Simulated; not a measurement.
# H2SrGa2, r2SCAN50: a self-consistent calculation at fixed positions

Program: an electronic-structure code (development build), plane waves with its own PAW datasets. The cell is a known structure type with other elements put in, at an estimated volume. It was generated, and needn't be a real material.

## Input

Lengths are in Å, energies in eV and positions fractional. Keys for the starting density, mixing and convergence are left out.

```yaml
crystal:
  lattice:
    - [2.222739, 3.849895, 0.0]
    - [-2.222739, 3.849895, 0.0]
    - [0.0, 0.0, 4.809178]
  atoms:
    - { symbol: H, position: [0.3333, 0.3334, 0.1232] }
    - { symbol: H, position: [0.6667, 0.6666, 0.8768] }
    - { symbol: Sr, position: [0.0, 0.0, 0.0] }
    - { symbol: Ga, position: [0.3333, 0.3334, 0.468] }
    - { symbol: Ga, position: [0.6667, 0.6666, 0.532] }
kpoints:
  mp_grid: { grid: [3, 3, 3], shift: [0, 0, 0] }
magnetization:
  spin_polarized: false
scf:
  occupations: { method: cold, width: 0.0621 }
hamiltonian:
  pseudopotentials: { kind: paw }
  xc: r2scan50
basis:
  ecutwfc: 500
```

## Result

The hybrid ran on the mesh above. Its free energy and density were then corrected to a 5×5×4 mesh, by adding the change that an r2SCAN run showed between the two meshes.

- Free energy: -11165.2356 eV per cell, -2233.0471 eV per atom (its zero depends on the PAW datasets)
- Valence electrons: 38
- k-points at the start of the run: 10
- Spin: not polarised

Electrons near each atom are the smooth valence density's integral over a sphere (radii in Å: H 0.66, Sr 1.40, Ga 1.40). The spheres may overlap, only waves up to 11 Å⁻¹ are summed, and the values aren't ionic charges.

| Atom | Electrons |
|---|---|
| H 1 | 0.68 |
| H 2 | 0.68 |
| Sr 3 | 7.94 |
| Ga 4 | 12.23 |
| Ga 5 | 12.23 |

Long-wave Fourier components of the smooth valence density, as its integral over the cell times exp(-iG·r), in electrons:

| h k l | d, Å | Re | Im |
|---|---|---|---|
| 0 0 1 | 4.809 | -13.6 | 0.00 |
| 0 1 0 | 3.850 | -5.24 | 0.00 |
| 1 0 0 | 3.850 | -5.24 | 0.00 |
| 1 1 0 | 3.850 | -5.24 | 0.00 |
| 0 1 1 | 3.006 | 8.97 | 0.00 |
| 0 1 -1 | 3.006 | 17.0 | 0.00 |
| 1 0 1 | 3.006 | 8.95 | 0.00 |
| 1 0 -1 | 3.006 | 17.0 | 0.00 |
| 1 1 1 | 3.006 | 17.0 | 0.00 |
| 1 1 -1 | 3.006 | 8.95 | 0.00 |
| 0 0 2 | 2.405 | 18.2 | 0.00 |
| 1 -1 0 | 2.223 | 18.9 | 0.00 |
| 1 2 0 | 2.223 | 18.9 | 0.00 |
| 2 1 0 | 2.223 | 18.9 | 0.00 |

This state isn't known to be the ground state.
